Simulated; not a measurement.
# Se8Pr4Li4, PBEsol: a self-consistent calculation at fixed positions

Program: an electronic-structure code (development build), plane waves with its own PAW datasets. The cell is a known structure type with other elements put in, at an estimated volume. It was generated, and needn't be a real material.

## Input

Lengths are in Å, energies in eV and positions fractional. Keys for the starting density, mixing and convergence are left out.

```yaml
crystal:
  lattice:
    - [7.446279, 0.0, 0.0]
    - [0.0, 7.551182, 0.0]
    - [-3.596533, 0.0, 6.629775]
  atoms:
    - { symbol: Se, position: [0.4555, 0.3924, 0.2617] }
    - { symbol: Se, position: [0.5445, 0.8924, 0.2383] }
    - { symbol: Se, position: [0.5445, 0.6076, 0.7383] }
    - { symbol: Se, position: [0.4555, 0.1076, 0.7617] }
    - { symbol: Se, position: [0.9921, 0.1645, 0.1672] }
    - { symbol: Se, position: [0.0079, 0.6645, 0.3328] }
    - { symbol: Se, position: [0.0079, 0.8355, 0.8328] }
    - { symbol: Se, position: [0.9921, 0.3355, 0.6672] }
    - { symbol: Pr, position: [0.2376, 0.1311, 0.9851] }
    - { symbol: Pr, position: [0.7624, 0.6311, 0.5149] }
    - { symbol: Pr, position: [0.7624, 0.8689, 0.0149] }
    - { symbol: Pr, position: [0.2376, 0.3689, 0.4851] }
    - { symbol: Li, position: [0.284, 0.649, 0.052] }
    - { symbol: Li, position: [0.716, 0.149, 0.448] }
    - { symbol: Li, position: [0.716, 0.351, 0.948] }
    - { symbol: Li, position: [0.284, 0.851, 0.552] }
kpoints:
  mp_grid: { grid: [3, 3, 3], shift: [0.5, 0.0, 0.0] }
magnetization:
  spin_polarized: false
scf:
  occupations: { method: cold, width: 0.0233 }
  lower_state_search: "off"
hamiltonian:
  pseudopotentials: { kind: paw }
  xc: pbesol
basis:
  ecutwfc: 420
```

## Result

- Free energy: -71592.2945 eV per cell, -4474.5184 eV per atom (its zero depends on the PAW datasets)
- Energy extrapolated to zero smearing: -71592.2939 eV per cell
- Valence electrons: 192
- k-points at the start of the run: 10
- Spin: not polarised

Electrons near each atom are the smooth valence density's integral over a sphere (radii in Å: Se 1.40, Pr 1.40, Li 1.40). The spheres may overlap, only waves up to 11 Å⁻¹ are summed, and the values aren't ionic charges.

| Atom | Electrons |
|---|---|
| Se 1 | 15.22 |
| Se 2 | 15.22 |
| Se 3 | 15.22 |
| Se 4 | 15.22 |
| Se 5 | 15.26 |
| Se 6 | 15.26 |
| Se 7 | 15.26 |
| Se 8 | 15.26 |
| Pr 9 | 10.60 |
| Pr 10 | 10.60 |
| Pr 11 | 10.60 |
| Pr 12 | 10.60 |
| Li 13 | 2.79 |
| Li 14 | 2.79 |
| Li 15 | 2.79 |
| Li 16 | 2.79 |

Long-wave Fourier components of the smooth valence density, as its integral over the cell times exp(-iG·r), in electrons:

| h k l | d, Å | Re | Im |
|---|---|---|---|
| 1 0 0 | 6.545 | 3.36 | 0.00 |
| 0 1 1 | 4.982 | 37.0 | 0.00 |
| 0 1 -1 | 4.982 | 37.0 | 0.00 |
| 1 1 0 | 4.946 | -26.7 | 0.00 |
| 1 -1 0 | 4.946 | 26.7 | 0.00 |
| 1 1 -1 | 4.900 | -3.10 | 0.00 |
| 1 -1 -1 | 4.900 | -3.10 | 0.00 |
| 0 2 0 | 3.776 | -17.7 | 0.00 |
| 1 0 -2 | 3.769 | 18.5 | 0.00 |
| 1 1 1 | 3.418 | 26.2 | 0.00 |
| 1 -1 1 | 3.418 | 26.2 | 0.00 |
| 1 1 -2 | 3.372 | 32.7 | 0.00 |
| 1 -1 -2 | 3.372 | -32.7 | 0.00 |
| 2 1 -1 | 3.339 | 18.4 | 0.00 |

This state isn't known to be the ground state.
